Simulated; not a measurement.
# Pt2Se4Si2Fe4V2, a composed functional +U: a self-consistent calculation at fixed positions

Program: an electronic-structure code (development build), plane waves with its own PAW datasets. The cell is a stack of two films. It was generated, and needn't be a real material.

## Input

Lengths are in Å, energies in eV and positions fractional. Keys for the starting density, mixing and convergence are left out.

```yaml
crystal:
  lattice:
    - [3.853635, 0.063441, 0.033772]
    - [1.981759, 3.462063, -0.015481]
    - [0.149592, -0.165546, 17.961376]
  atoms:
    - { symbol: Pt, position: [0.689881, 0.375997, 0.034436] }
    - { symbol: Pt, position: [0.684281, 0.361014, 0.311537] }
    - { symbol: Se, position: [0.013547, 0.704427, 0.103929] }
    - { symbol: Se, position: [0.030438, 0.697505, 0.38491] }
    - { symbol: Se, position: [0.358325, 0.041365, 0.2433] }
    - { symbol: Se, position: [0.337258, 0.041487, 0.52211] }
    - { symbol: Si, position: [0.988902, 0.650927, 0.739711] }
    - { symbol: Si, position: [0.310585, 0.999028, 0.94263] }
    - { symbol: Fe, position: [0.648751, 0.328515, 0.686783] }
    - { symbol: Fe, position: [0.985978, 0.652602, 0.892259] }
    - { symbol: Fe, position: [0.98807, 0.656761, 0.583705] }
    - { symbol: Fe, position: [0.314284, 0.980149, 0.788579] }
    - { symbol: V, position: [0.324922, 0.991176, 0.638458] }
    - { symbol: V, position: [0.650329, 0.327952, 0.842865] }
kpoints:
  mp_grid: { grid: [5, 5, 1], shift: [0.0, 0.0, 0.5] }
magnetization:
  spin_polarized: false
scf:
  occupations: { method: fermi_dirac, width: 0.028 }
  lower_state_search: "off"
hamiltonian:
  pseudopotentials: { kind: paw }
  xc: { exchange: r2scan, correlation: pbesol }
  hubbard:
    projectors: all-electron-ortho-atomic
    sites: [{ species: Fe, l: d, u_eff: 5.8 }]
basis:
  ecutwfc: 500
```

## Result

- Free energy: -72101.0854 eV per cell, -5150.0775 eV per atom (its zero depends on the PAW datasets)
- Energy extrapolated to zero smearing: -72101.0779 eV per cell
- Valence electrons: 198
- k-points at the start of the run: 13
- Spin: not polarised

Electrons near each atom are the smooth valence density's integral over a sphere (radii in Å: Pt 1.40, Se 1.40, Si 1.40, Fe 1.40, V 1.40). The spheres may overlap, only waves up to 11 Å⁻¹ are summed, and the values aren't ionic charges.

| Atom | Electrons |
|---|---|
| Pt 1 | 16.92 |
| Pt 2 | 16.98 |
| Se 3 | 14.94 |
| Se 4 | 14.96 |
| Se 5 | 14.99 |
| Se 6 | 15.45 |
| Si 7 | 3.75 |
| Si 8 | 3.42 |
| Fe 9 | 16.16 |
| Fe 10 | 16.02 |
| Fe 11 | 15.76 |
| Fe 12 | 16.13 |
| V 13 | 12.89 |
| V 14 | 12.45 |

Eigenvalues of the Hubbard occupation matrices (for one spin):

- Fe 9 3d: 0.36 0.46 0.88 0.89 0.91
- Fe 10 3d: 0.26 0.42 0.90 0.91 0.95
- Fe 11 3d: 0.20 0.27 0.96 0.96 0.97
- Fe 12 3d: 0.35 0.38 0.90 0.91 0.93

Long-wave Fourier components of the smooth valence density, as its integral over the cell times exp(-iG·r), in electrons:

| h k l | d, Å | Re | Im |
|---|---|---|---|
| 0 0 1 | 17.957 | -5.17 | 19.6 |
| 0 0 2 | 8.979 | -12.5 | -1.47 |
| 0 0 3 | 5.986 | 12.6 | 10.5 |
| 0 0 4 | 4.489 | -16.8 | -37.8 |
| 0 0 5 | 3.591 | -10.2 | -16.1 |
| 0 1 0 | 3.429 | -2.87 | 3.13 |
| 1 1 0 | 3.406 | -2.00 | 1.46 |
| 0 1 -1 | 3.380 | -20.6 | -7.88 |
| 0 1 1 | 3.356 | -13.7 | 2.96 |
| 1 1 1 | 3.350 | 23.8 | 5.40 |
| 1 1 -1 | 3.343 | 6.88 | 4.26 |
| 1 0 0 | 3.312 | 4.12 | -1.46 |
| 1 0 1 | 3.272 | 7.44 | 11.6 |
| 1 0 -1 | 3.243 | -0.06 | 24.8 |

This state isn't known to be the ground state.
